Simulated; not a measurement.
# Li4Sn3Zn2Au2Tb, a composed functional: a self-consistent calculation at fixed positions

Program: an electronic-structure code (development build), plane waves with its own PAW datasets. The cell is a stack of two films. It was generated, and needn't be a real material.

## Input

Lengths are in Å, energies in eV and positions fractional. Keys for the starting density, mixing and convergence are left out.

```yaml
crystal:
  lattice:
    - [4.662981, 0.02553, -0.137061]
    - [2.309381, -4.005194, -0.109006]
    - [-0.343008, 0.116965, 11.892917]
  atoms:
    - { symbol: Li, position: [0.406068, 0.023335, 0.197001] }
    - { symbol: Li, position: [0.69111, 0.412304, 0.492086] }
    - { symbol: Li, position: [0.689202, 0.380276, 0.037237] }
    - { symbol: Li, position: [0.012458, 0.703937, 0.345591] }
    - { symbol: Sn, position: [0.039039, 0.710906, 0.107616] }
    - { symbol: Sn, position: [0.355641, 0.046332, 0.408661] }
    - { symbol: Zn, position: [0.680442, 0.368798, 0.266362] }
    - { symbol: Zn, position: [0.028024, 0.734333, 0.572787] }
    - { symbol: Sn, position: [0.528908, 0.39884, 0.774695] }
    - { symbol: Au, position: [0.864367, 0.693229, 0.863182] }
    - { symbol: Au, position: [0.191538, 0.049375, 0.688268] }
    - { symbol: Tb, position: [0.19548, 0.029718, 0.935801] }
kpoints:
  mp_grid: { grid: [5, 5, 2], shift: [0.5, 0.5, 0.0] }
magnetization:
  spin_polarized: false
scf:
  occupations: { method: fermi_dirac }
  lower_state_search: "off"
hamiltonian:
  pseudopotentials: { kind: paw }
  xc: { exchange: { slater: 0.48, rpbe: 0.52 }, correlation: lda }
basis:
  ecutwfc: 420
```

## Result

- Free energy: -61416.4966 eV per cell, -5118.0414 eV per atom (its zero depends on the PAW datasets)
- Energy extrapolated to zero smearing: -61416.0394 eV per cell
- Valence electrons: 135
- k-points at the start of the run: 26
- Spin: not polarised

Electrons near each atom are the smooth valence density's integral over a sphere (radii in Å: Li 1.40, Sn 1.40, Zn 1.40, Au 1.40, Tb 1.40). The spheres may overlap, only waves up to 11 Å⁻¹ are summed, and the values aren't ionic charges.

| Atom | Electrons |
|---|---|
| Li 1 | 2.90 |
| Li 2 | 2.71 |
| Li 3 | 2.94 |
| Li 4 | 2.83 |
| Sn 5 | 12.40 |
| Sn 6 | 12.30 |
| Zn 7 | 11.10 |
| Zn 8 | 11.25 |
| Sn 9 | 12.36 |
| Au 10 | 18.06 |
| Au 11 | 17.96 |
| Tb 12 | 17.14 |

Long-wave Fourier components of the smooth valence density, as its integral over the cell times exp(-iG·r), in electrons:

| h k l | d, Å | Re | Im |
|---|---|---|---|
| 0 0 1 | 11.876 | 10.7 | 23.3 |
| 0 0 2 | 5.938 | -9.00 | 13.0 |
| 1 0 0 | 4.050 | 17.4 | -14.8 |
| 0 1 0 | 4.017 | 12.2 | 9.12 |
| 1 1 0 | 4.008 | 1.61 | -8.79 |
| 0 0 3 | 3.959 | -0.66 | 4.71 |
| 1 0 -1 | 3.881 | -0.62 | -4.41 |
| 1 1 -1 | 3.869 | -7.44 | 2.25 |
| 0 1 -1 | 3.829 | 0.89 | -0.08 |
| 1 0 1 | 3.787 | 19.9 | 14.6 |
| 0 1 1 | 3.782 | -8.90 | 14.9 |
| 1 1 1 | 3.730 | 6.22 | -2.45 |
| 1 1 -2 | 3.420 | -24.3 | 16.3 |
| 1 0 -2 | 3.411 | 23.3 | 2.16 |

This state isn't known to be the ground state.
